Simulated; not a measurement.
# Li2SnCu, PBEsol with spin-orbit coupling: a self-consistent calculation at fixed positions

Program: an electronic-structure code (development build), plane waves with its own PAW datasets. The cell is strained, with displaced atoms. It was generated, and needn't be a real material.

## Input

Lengths are in Å, energies in eV and positions fractional. Keys for the starting density, mixing and convergence are left out.

```yaml
crystal:
  lattice:
    - [-0.097907, 3.410991, 3.175189]
    - [3.170724, -0.021043, 3.098325]
    - [3.059703, 3.223106, 0.089978]
  atoms:
    - { symbol: Li, position: [0.482534, 0.568744, 0.425699] }
    - { symbol: Sn, position: [0.001715, 0.00908, 0.935523] }
    - { symbol: Cu, position: [0.737384, 0.675164, 0.77588] }
    - { symbol: Li, position: [0.136023, 0.321303, 0.265285] }
kpoints:
  mp_grid: { grid: [5, 5, 5], shift: [0.5, 0.0, 0.5] }
magnetization:
  noncollinear: true
  spin_orbit: true
scf:
  occupations: { method: cold, width: 0.0579 }
hamiltonian:
  pseudopotentials: { kind: paw_fr }
  xc: pbesol
basis:
  ecutwfc: 420
```

## Result

- Free energy: -12947.6578 eV per cell, -3236.9144 eV per atom (its zero depends on the PAW datasets)
- Energy extrapolated to zero smearing: -12947.6578 eV per cell
- Valence electrons: 39
- k-points at the start of the run: 63
- Spin: spinor wavefunctions, with every site's spin moment under 0.01 μB

Electrons near each atom are the smooth valence density's integral over a sphere (radii in Å: Li 1.40, Sn 1.40, Cu 1.40). The spheres may overlap, only waves up to 11 Å⁻¹ are summed, and the values aren't ionic charges.

| Atom | Electrons |
|---|---|
| Li 1 | 2.78 |
| Sn 2 | 12.38 |
| Cu 3 | 18.49 |
| Li 4 | 2.98 |

Long-wave Fourier components of the smooth valence density, as the integral over the cell of the density times exp(-iG·r), in electrons:

| h k l | d, Å | Re | Im |
|---|---|---|---|
| 1 0 0 | 3.816 | 7.83 | 14.0 |
| 0 1 0 | 3.699 | -0.43 | 12.6 |
| 1 1 1 | 3.673 | 12.6 | -9.69 |
| 0 0 1 | 3.537 | 9.05 | 16.1 |
| 1 0 1 | 3.319 | -6.92 | 4.63 |
| 0 1 1 | 3.159 | -5.92 | -0.52 |
| 1 1 0 | 3.089 | -4.28 | -9.40 |
| 1 -1 0 | 2.366 | 20.1 | -2.28 |
| 2 1 1 | 2.322 | 19.8 | 9.33 |
| 1 1 2 | 2.218 | 19.1 | 7.72 |
| 1 2 1 | 2.216 | 16.6 | 10.0 |
| 0 1 -1 | 2.204 | 17.4 | 2.86 |
| 1 0 -1 | 2.201 | 19.7 | 1.13 |
| 2 0 1 | 2.046 | 2.24 | -10.1 |

This state isn't known to be the ground state.
